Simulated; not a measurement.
# La6S12Ni2, r2SCAN: a self-consistent calculation at fixed positions

Program: an electronic-structure code (development build), plane waves with its own PAW datasets. The cell is disordered. It was generated, and needn't be a real material.

## Input

Lengths are in Å, energies in eV and positions fractional. Keys for the starting density, mixing and convergence are left out.

```yaml
crystal:
  lattice:
    - [7.718576, -2.479679, -0.105459]
    - [0.913322, 7.312988, -2.082733]
    - [-0.575937, 0.882275, 7.934327]
  atoms:
    - { symbol: La, position: [0.31075, 0.800526, 0.516701] }
    - { symbol: La, position: [0.894504, 0.96027, 0.239201] }
    - { symbol: La, position: [0.384662, 0.196877, 0.866167] }
    - { symbol: La, position: [0.863961, 0.39554, 0.555017] }
    - { symbol: S, position: [0.183638, 0.290729, 0.452986] }
    - { symbol: S, position: [0.079748, 0.056162, 0.595492] }
    - { symbol: S, position: [0.280593, 0.950199, 0.11269] }
    - { symbol: S, position: [0.661518, 0.033815, 0.577098] }
    - { symbol: S, position: [0.292825, 0.521166, 0.739394] }
    - { symbol: S, position: [0.128251, 0.24506, 0.110475] }
    - { symbol: S, position: [0.977689, 0.20132, 0.829638] }
    - { symbol: S, position: [0.540296, 0.530805, 0.487365] }
    - { symbol: S, position: [0.041405, 0.934618, 0.90872] }
    - { symbol: S, position: [0.396191, 0.277882, 0.27541] }
    - { symbol: S, position: [0.816538, 0.677668, 0.854154] }
    - { symbol: S, position: [0.572801, 0.088637, 0.163905] }
    - { symbol: La, position: [0.81583, 0.407203, 0.092998] }
    - { symbol: La, position: [0.477113, 0.655248, 0.124153] }
    - { symbol: Ni, position: [0.837396, 0.798147, 0.569159] }
    - { symbol: Ni, position: [0.710604, 0.972207, 0.874285] }
kpoints:
  mp_grid: { grid: [3, 3, 3], shift: [0.0, 0.0, 0.5] }
magnetization:
  spin_polarized: false
scf:
  occupations: { method: fermi_dirac, width: 0.0605 }
  lower_state_search: "off"
hamiltonian:
  pseudopotentials: { kind: paw }
  xc: r2scan
basis:
  ecutwfc: 500
```

## Result

- Free energy: -60158.1885 eV per cell, -3007.9094 eV per atom (its zero depends on the PAW datasets)
- Energy extrapolated to zero smearing: -60158.1126 eV per cell
- Valence electrons: 174
- k-points at the start of the run: 14
- Spin: not polarised

Electrons near each atom are the smooth valence density's integral over a sphere (radii in Å: La 1.40, S 1.32, Ni 1.38). The spheres may overlap, only waves up to 11 Å⁻¹ are summed, and the values aren't ionic charges.

| Atom | Electrons |
|---|---|
| La 1 | 8.11 |
| La 2 | 8.19 |
| La 3 | 8.18 |
| La 4 | 8.13 |
| S 5 | 5.32 |
| S 6 | 5.48 |
| S 7 | 5.39 |
| S 8 | 5.31 |
| S 9 | 5.25 |
| S 10 | 5.43 |
| S 11 | 5.47 |
| S 12 | 5.26 |
| S 13 | 5.36 |
| S 14 | 5.39 |
| S 15 | 5.29 |
| S 16 | 5.41 |
| La 17 | 8.19 |
| La 18 | 8.16 |
| Ni 19 | 17.31 |
| Ni 20 | 17.31 |

Long-wave Fourier components of the smooth valence density, as its integral over the cell times exp(-iG·r), in electrons:

| h k l | d, Å | Re | Im |
|---|---|---|---|
| 1 0 0 | 7.893 | 5.97 | 24.0 |
| 0 0 1 | 7.794 | 0.09 | 13.8 |
| 0 1 0 | 7.392 | 27.8 | 2.58 |
| 1 -1 0 | 6.027 | 24.7 | 13.9 |
| 1 0 -1 | 6.015 | 3.35 | -8.12 |
| 0 1 -1 | 5.986 | 19.3 | -24.2 |
| 1 0 1 | 5.172 | -23.0 | 9.46 |
| 1 1 0 | 4.928 | -10.3 | 11.0 |
| 0 1 1 | 4.902 | 2.55 | -4.48 |
| 1 -1 1 | 4.879 | -15.2 | 9.35 |
| 1 1 -1 | 4.667 | 14.9 | 10.7 |
| 1 -1 -1 | 4.664 | -0.14 | 1.40 |
| 2 0 0 | 3.946 | -19.7 | 24.2 |
| 0 0 2 | 3.897 | 17.0 | -10.9 |

This state isn't known to be the ground state.
